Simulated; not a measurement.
# Cd2Cu2F8, PBE: a self-consistent calculation at fixed positions

Program: an electronic-structure code (development build), plane waves with its own PAW datasets. The cell is a slab in vacuum. It was generated, and needn't be a real material.

## Input

Lengths are in Å, energies in eV and positions fractional. Keys for the starting density, mixing and convergence are left out.

```yaml
crystal:
  lattice:
    - [5.29174, 0.0, 0.0]
    - [2.68179, 5.719911, 0.0]
    - [0.0, 0.0, 13.396004]
  atoms:
    - { symbol: Cd, position: [0.256716, 0.520687, 0.035235] }
    - { symbol: Cd, position: [0.569502, 0.736449, 0.206248] }
    - { symbol: Cu, position: [0.942258, 0.138615, 0.127981] }
    - { symbol: Cu, position: [0.320997, 0.376841, 0.302323] }
    - { symbol: F, position: [0.155888, 0.056588, 0.232063] }
    - { symbol: F, position: [0.411692, 0.839712, 0.08311] }
    - { symbol: F, position: [0.857407, 0.906703, 0.102813] }
    - { symbol: F, position: [0.639695, 0.097114, 0.298089] }
    - { symbol: F, position: [0.442194, 0.481156, 0.202628] }
    - { symbol: F, position: [0.689475, 0.252565, 0.032648] }
    - { symbol: F, position: [0.020299, 0.643016, 0.325284] }
    - { symbol: F, position: [0.986849, 0.437876, 0.146829] }
kpoints:
  mp_grid: { grid: [4, 3, 1], shift: [0.0, 0.0, 0.0] }
magnetization:
  spin_polarized: false
scf:
  occupations: { method: fermi_dirac }
  lower_state_search: "off"
hamiltonian:
  pseudopotentials: { kind: paw }
  xc: pbe
basis:
  ecutwfc: 420
```

## Result

- Free energy: -36219.8275 eV per cell, -3018.3190 eV per atom (its zero depends on the PAW datasets)
- Energy extrapolated to zero smearing: -36219.7004 eV per cell
- Valence electrons: 134
- k-points at the start of the run: 7
- Spin: not polarised

Electrons near each atom are the smooth valence density's integral over a sphere (radii in Å: Cd 1.40, Cu 1.40, F 0.96). The spheres may overlap, only waves up to 11 Å⁻¹ are summed, and the values aren't ionic charges.

| Atom | Electrons |
|---|---|
| Cd 1 | 18.42 |
| Cd 2 | 19.03 |
| Cu 3 | 20.00 |
| Cu 4 | 19.47 |
| F 5 | 6.74 |
| F 6 | 6.77 |
| F 7 | 6.71 |
| F 8 | 6.64 |
| F 9 | 6.82 |
| F 10 | 6.72 |
| F 11 | 6.67 |
| F 12 | 6.68 |

Long-wave Fourier components of the smooth valence density, as its integral over the cell times exp(-iG·r), in electrons:

| h k l | d, Å | Re | Im |
|---|---|---|---|
| 0 0 1 | 13.396 | 51.2 | -95.1 |
| 0 0 2 | 6.698 | -25.7 | -41.5 |
| 0 1 0 | 5.720 | -15.9 | -7.09 |
| 0 1 1 | 5.260 | -6.70 | 6.77 |
| 0 1 -1 | 5.260 | 1.46 | -7.40 |
| 1 1 0 | 4.814 | 10.5 | 16.4 |
| 1 0 0 | 4.791 | -4.92 | -13.8 |
| 1 1 1 | 4.531 | 23.4 | -4.38 |
| 1 1 -1 | 4.531 | 14.9 | -2.46 |
| 1 0 1 | 4.511 | -2.21 | 5.75 |
| 1 0 -1 | 4.511 | 12.4 | -6.39 |
| 0 0 3 | 4.465 | 3.68 | -4.37 |
| 0 1 2 | 4.350 | 1.85 | -11.2 |
| 0 1 -2 | 4.350 | -6.41 | 9.46 |

This state isn't known to be the ground state.
